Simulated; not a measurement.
# Be2SeBr6, a composed functional: a self-consistent calculation at fixed positions

Program: an electronic-structure code (development build), plane waves with its own PAW datasets. The cell is a known structure type with other elements put in, at an estimated volume. It was generated, and needn't be a real material.

## Input

Lengths are in Å, energies in eV and positions fractional. Keys for the starting density, mixing and convergence are left out.

```yaml
crystal:
  lattice:
    - [0.0, 4.824778, 4.824778]
    - [4.824778, 0.0, 4.824778]
    - [4.824778, 4.824778, 0.0]
  atoms:
    - { symbol: Be, position: [0.25, 0.25, 0.25] }
    - { symbol: Be, position: [0.75, 0.75, 0.75] }
    - { symbol: Se, position: [0.0, 0.0, 0.0] }
    - { symbol: Br, position: [0.755, 0.245, 0.245] }
    - { symbol: Br, position: [0.245, 0.755, 0.245] }
    - { symbol: Br, position: [0.245, 0.755, 0.755] }
    - { symbol: Br, position: [0.755, 0.245, 0.755] }
    - { symbol: Br, position: [0.245, 0.245, 0.755] }
    - { symbol: Br, position: [0.755, 0.755, 0.245] }
kpoints:
  mp_grid: { grid: [3, 3, 3], shift: [0.0, 0.0, 0.0] }
magnetization:
  spin_polarized: false
scf:
  occupations: { method: fermi_dirac }
  lower_state_search: "off"
hamiltonian:
  pseudopotentials: { kind: paw }
  xc: { exchange: rpbe, correlation: vwn5 }
basis:
  ecutwfc: 420
```

## Result

- Free energy: -22676.8305 eV per cell, -2519.6478 eV per atom (its zero depends on the PAW datasets)
- Energy extrapolated to zero smearing: -22676.7600 eV per cell
- Valence electrons: 62
- k-points at the start of the run: 4
- Spin: not polarised

Electrons near each atom are the smooth valence density's integral over a sphere (radii in Å: Be 1.31, Se 1.40, Br 1.40). The spheres may overlap, only waves up to 11 Å⁻¹ are summed, and the values aren't ionic charges.

| Atom | Electrons |
|---|---|
| Be 1 | 0.91 |
| Be 2 | 0.91 |
| Se 3 | 15.46 |
| Br 4 | 6.17 |
| Br 5 | 6.17 |
| Br 6 | 6.17 |
| Br 7 | 6.17 |
| Br 8 | 6.17 |
| Br 9 | 6.17 |

Long-wave Fourier components of the smooth valence density, as its integral over the cell times exp(-iG·r), in electrons:

| h k l | d, Å | Re | Im |
|---|---|---|---|
| 0 0 1 | 5.571 | 14.9 | 0.00 |
| 0 1 0 | 5.571 | 14.9 | 0.00 |
| 1 0 0 | 5.571 | 14.9 | 0.00 |
| 1 1 1 | 5.571 | 14.9 | 0.00 |
| 0 1 1 | 4.825 | 21.2 | 0.00 |
| 1 0 1 | 4.825 | 21.2 | 0.00 |
| 1 1 0 | 4.825 | 21.2 | 0.00 |
| 0 1 -1 | 3.412 | 5.29 | 0.00 |
| 1 0 -1 | 3.412 | 5.29 | 0.00 |
| 1 1 2 | 3.412 | 5.29 | 0.00 |
| 1 2 1 | 3.412 | 5.29 | 0.00 |
| 1 -1 0 | 3.412 | 5.29 | 0.00 |
| 2 1 1 | 3.412 | 5.29 | 0.00 |
| 0 1 2 | 2.909 | 10.4 | 0.00 |

This state isn't known to be the ground state.
